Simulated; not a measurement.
# Y2As2O8, revPBE: a self-consistent calculation at fixed positions

Program: an electronic-structure code (development build), plane waves with its own PAW datasets. The cell matches entry 1010919 of the Crystallography Open Database, at 1.034 times its volume per atom.

## Input

Lengths are in Å, energies in eV and positions fractional. Keys for the starting density, mixing and convergence are left out.

```yaml
crystal:
  lattice:
    - [-3.483213, 3.483213, 3.169269]
    - [3.483213, -3.483213, 3.169269]
    - [3.483213, 3.483213, -3.169269]
  atoms:
    - { symbol: "Y", position: [0.0, 0.0, 0.0] }
    - { symbol: "Y", position: [0.75, 0.25, 0.5] }
    - { symbol: As, position: [0.5, 0.5, 0.0] }
    - { symbol: As, position: [0.25, 0.75, 0.5] }
    - { symbol: O, position: [0.477, 0.301, 0.176] }
    - { symbol: O, position: [0.051, 0.375, 0.324] }
    - { symbol: O, position: [0.125, 0.301, 0.824] }
    - { symbol: O, position: [0.051, 0.727, 0.676] }
    - { symbol: O, position: [0.273, 0.949, 0.324] }
    - { symbol: O, position: [0.699, 0.523, 0.824] }
    - { symbol: O, position: [0.625, 0.949, 0.676] }
    - { symbol: O, position: [0.699, 0.875, 0.176] }
kpoints:
  mp_grid: { grid: [4, 4, 4], shift: [0.5, 0.5, 0.5] }
magnetization:
  spin_polarized: false
scf:
  occupations: { method: cold, width: 0.2675 }
  lower_state_search: "off"
hamiltonian:
  pseudopotentials: { kind: paw }
  xc: revpbe
basis:
  ecutwfc: 420
```

## Result

- Free energy: -21984.3831 eV per cell, -1832.0319 eV per atom (its zero depends on the PAW datasets)
- Energy extrapolated to zero smearing: -21984.3831 eV per cell
- Valence electrons: 100
- k-points at the start of the run: 11
- Spin: not polarised

Electrons near each atom are the smooth valence density's integral over a sphere (radii in Å: Y 1.40, As 1.40, O 0.95). The spheres may overlap, only waves up to 11 Å⁻¹ are summed, and the values aren't ionic charges.

| Atom | Electrons |
|---|---|
| Y 1 | 9.12 |
| Y 2 | 9.12 |
| As 3 | 15.92 |
| As 4 | 15.92 |
| O 5 | 5.78 |
| O 6 | 5.78 |
| O 7 | 5.78 |
| O 8 | 5.78 |
| O 9 | 5.78 |
| O 10 | 5.78 |
| O 11 | 5.78 |
| O 12 | 5.78 |

Long-wave Fourier components of the smooth valence density, as its integral over the cell times exp(-iG·r), in electrons:

| h k l | d, Å | Re | Im |
|---|---|---|---|
| 0 1 -1 | 4.688 | -3.69 | -3.69 |
| 1 0 0 | 4.688 | -3.69 | -3.69 |
| 1 0 -1 | 4.688 | -3.69 | 3.69 |
| 0 1 0 | 4.688 | -3.69 | 3.69 |
| 1 -1 1 | 3.483 | 41.4 | 0.00 |
| 1 -1 -1 | 3.483 | 41.4 | 0.00 |
| 0 1 1 | 2.796 | -12.6 | -12.6 |
| 0 1 -2 | 2.796 | -12.6 | 12.6 |
| 1 0 1 | 2.796 | -12.6 | 12.6 |
| 1 0 -2 | 2.796 | -12.6 | -12.6 |
| 2 -1 0 | 2.796 | -12.6 | 12.6 |
| 2 -1 -1 | 2.796 | -12.6 | -12.6 |
| 1 -2 0 | 2.796 | -12.6 | 12.6 |
| 1 -2 1 | 2.796 | -12.6 | -12.6 |

This state isn't known to be the ground state.
